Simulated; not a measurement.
# O6Ga2Sn2, a composed functional: a self-consistent calculation at fixed positions

Program: an electronic-structure code (development build), plane waves with its own PAW datasets. The cell is a known structure type with other elements put in, at an estimated volume, with no exact symmetry. It was generated, and needn't be a real material.

## Input

Lengths are in Å, energies in eV and positions fractional. Keys for the starting density, mixing and convergence are left out.

```yaml
crystal:
  lattice:
    - [1.59919848, 2.8567972, 0.0122949]
    - [-1.67989489, 2.90338754, 0.02884141]
    - [-0.06018388, 0.08638193, 12.07440143]
  atoms:
    - { symbol: O, position: [0.332692, 0.304388, 0.084246] }
    - { symbol: O, position: [0.7137, 0.630619, 0.59761] }
    - { symbol: O, position: [0.360234, 0.377862, 0.409436] }
    - { symbol: O, position: [0.528059, 0.710119, 0.906792] }
    - { symbol: O, position: [0.024293, 0.958811, 0.244592] }
    - { symbol: O, position: [0.975351, 0.028502, 0.748776] }
    - { symbol: Ga, position: [0.277801, 0.336377, 0.27945] }
    - { symbol: Ga, position: [0.648094, 0.638014, 0.749764] }
    - { symbol: Sn, position: [0.053655, 0.971965, 0.02925] }
    - { symbol: Sn, position: [0.931912, 0.998301, 0.515961] }
kpoints:
  mp_grid: { grid: [6, 6, 2], shift: [0.5, 0.0, 0.0] }
magnetization:
  spin_polarized: false
scf:
  occupations: { method: cold, width: 0.0565 }
  lower_state_search: "off"
hamiltonian:
  pseudopotentials: { kind: paw }
  xc:
    exchange: { pbe: { weight: 1.0, kappa: 0.923, mu: 0.2179 } }
    correlation: pbesol
basis:
  ecutwfc: 420
```

## Result

- Free energy: -23057.5266 eV per cell, -2305.7527 eV per atom (its zero depends on the PAW datasets)
- Energy extrapolated to zero smearing: -23057.5257 eV per cell
- Valence electrons: 90
- k-points at the start of the run: 36
- Spin: not polarised

Electrons near each atom are the smooth valence density's integral over a sphere (radii in Å: O 0.95, Ga 1.40, Sn 1.40). The spheres may overlap, only waves up to 11 Å⁻¹ are summed, and the values aren't ionic charges.

| Atom | Electrons |
|---|---|
| O 1 | 5.84 |
| O 2 | 5.86 |
| O 3 | 5.92 |
| O 4 | 5.70 |
| O 5 | 5.77 |
| O 6 | 5.83 |
| Ga 7 | 13.66 |
| Ga 8 | 13.43 |
| Sn 9 | 12.76 |
| Sn 10 | 12.61 |

Long-wave Fourier components of the smooth valence density, as its integral over the cell times exp(-iG·r), in electrons:

| h k l | d, Å | Re | Im |
|---|---|---|---|
| 0 0 1 | 12.073 | -2.12 | -0.33 |
| 0 0 2 | 6.037 | -1.69 | -2.70 |
| 0 0 3 | 4.024 | 4.95 | -3.99 |
| 0 0 4 | 3.018 | 26.2 | -13.8 |
| 0 1 0 | 2.884 | 5.33 | 1.22 |
| 1 1 0 | 2.879 | 9.79 | -0.70 |
| 1 0 0 | 2.815 | 6.04 | -3.08 |
| 0 1 1 | 2.815 | -16.1 | 0.95 |
| 1 1 1 | 2.809 | 24.5 | -2.61 |
| 0 1 -1 | 2.795 | 23.2 | 4.12 |
| 1 1 -1 | 2.792 | -20.6 | -11.0 |
| 1 0 -1 | 2.742 | 22.0 | -2.52 |
| 1 0 1 | 2.740 | -25.5 | -11.7 |
| 0 1 2 | 2.618 | 13.3 | -4.95 |

This state isn't known to be the ground state.
